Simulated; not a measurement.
# Sn4Ca2Be4, r2SCAN: a self-consistent calculation at fixed positions

Program: an electronic-structure code (development build), plane waves with its own PAW datasets. The cell is a known structure type with other elements put in, then strained and with its atoms displaced. It was generated, and needn't be a real material.

## Input

Lengths are in Å, energies in eV and positions fractional. Keys for the starting density, mixing and convergence are left out.

```yaml
crystal:
  lattice:
    - [4.32554, 0.002754, 0.012215]
    - [0.002754, 4.316324, -0.020213]
    - [0.030142, -0.049879, 10.608541]
  atoms:
    - { symbol: Sn, position: [0.255769, 0.250043, 0.365606] }
    - { symbol: Sn, position: [0.75226, 0.742794, 0.634092] }
    - { symbol: Ca, position: [0.262863, 0.257593, 0.748884] }
    - { symbol: Ca, position: [0.745577, 0.760222, 0.251922] }
    - { symbol: Be, position: [0.243957, 0.244458, 0.106615] }
    - { symbol: Be, position: [0.753596, 0.757291, 0.891137] }
    - { symbol: Sn, position: [0.74162, 0.254695, 0.000354] }
    - { symbol: Sn, position: [0.245109, 0.739891, 0.997257] }
    - { symbol: Be, position: [0.769036, 0.249092, 0.499176] }
    - { symbol: Be, position: [0.239328, 0.741084, 0.499226] }
kpoints:
  mp_grid: { grid: [4, 4, 2], shift: [0.0, 0.0, 0.5] }
magnetization:
  spin_polarized: false
scf:
  occupations: { method: methfessel_paxton, width: 0.0146 }
  lower_state_search: "off"
hamiltonian:
  pseudopotentials: { kind: paw }
  xc: r2scan
basis:
  ecutwfc: 500
```

## Result

- Free energy: -28171.7927 eV per cell, -2817.1793 eV per atom (its zero depends on the PAW datasets)
- Energy extrapolated to zero smearing: -28171.7926 eV per cell
- Valence electrons: 84
- k-points at the start of the run: 16
- Spin: not polarised

Electrons near each atom are the smooth valence density's integral over a sphere (radii in Å: Sn 1.40, Ca 1.40, Be 1.31). The spheres may overlap, only waves up to 11 Å⁻¹ are summed, and the values aren't ionic charges.

| Atom | Electrons |
|---|---|
| Sn 1 | 12.43 |
| Sn 2 | 12.43 |
| Ca 3 | 8.39 |
| Ca 4 | 8.38 |
| Be 5 | 1.99 |
| Be 6 | 2.00 |
| Sn 7 | 12.54 |
| Sn 8 | 12.54 |
| Be 9 | 1.64 |
| Be 10 | 1.64 |

Long-wave Fourier components of the smooth valence density, as its integral over the cell times exp(-iG·r), in electrons:

| h k l | d, Å | Re | Im |
|---|---|---|---|
| 0 0 1 | 10.608 | 7.90 | 0.19 |
| 0 0 2 | 5.304 | 7.72 | 0.46 |
| 1 0 0 | 4.325 | -0.98 | 0.01 |
| 0 1 0 | 4.316 | -1.29 | -0.04 |
| 1 0 1 | 4.013 | -2.84 | -0.05 |
| 0 1 -1 | 4.011 | 2.52 | 1.06 |
| 1 0 -1 | 3.997 | 2.42 | -0.08 |
| 0 1 1 | 3.985 | -3.53 | -1.19 |
| 0 0 3 | 3.536 | 31.9 | 0.42 |
| 0 1 -2 | 3.363 | -16.7 | -0.41 |
| 1 0 2 | 3.361 | 17.1 | -0.46 |
| 1 0 -2 | 3.343 | -15.8 | 0.44 |
| 0 1 2 | 3.333 | 14.8 | 0.41 |
| 1 1 0 | 3.057 | -11.2 | 1.97 |

This state isn't known to be the ground state.
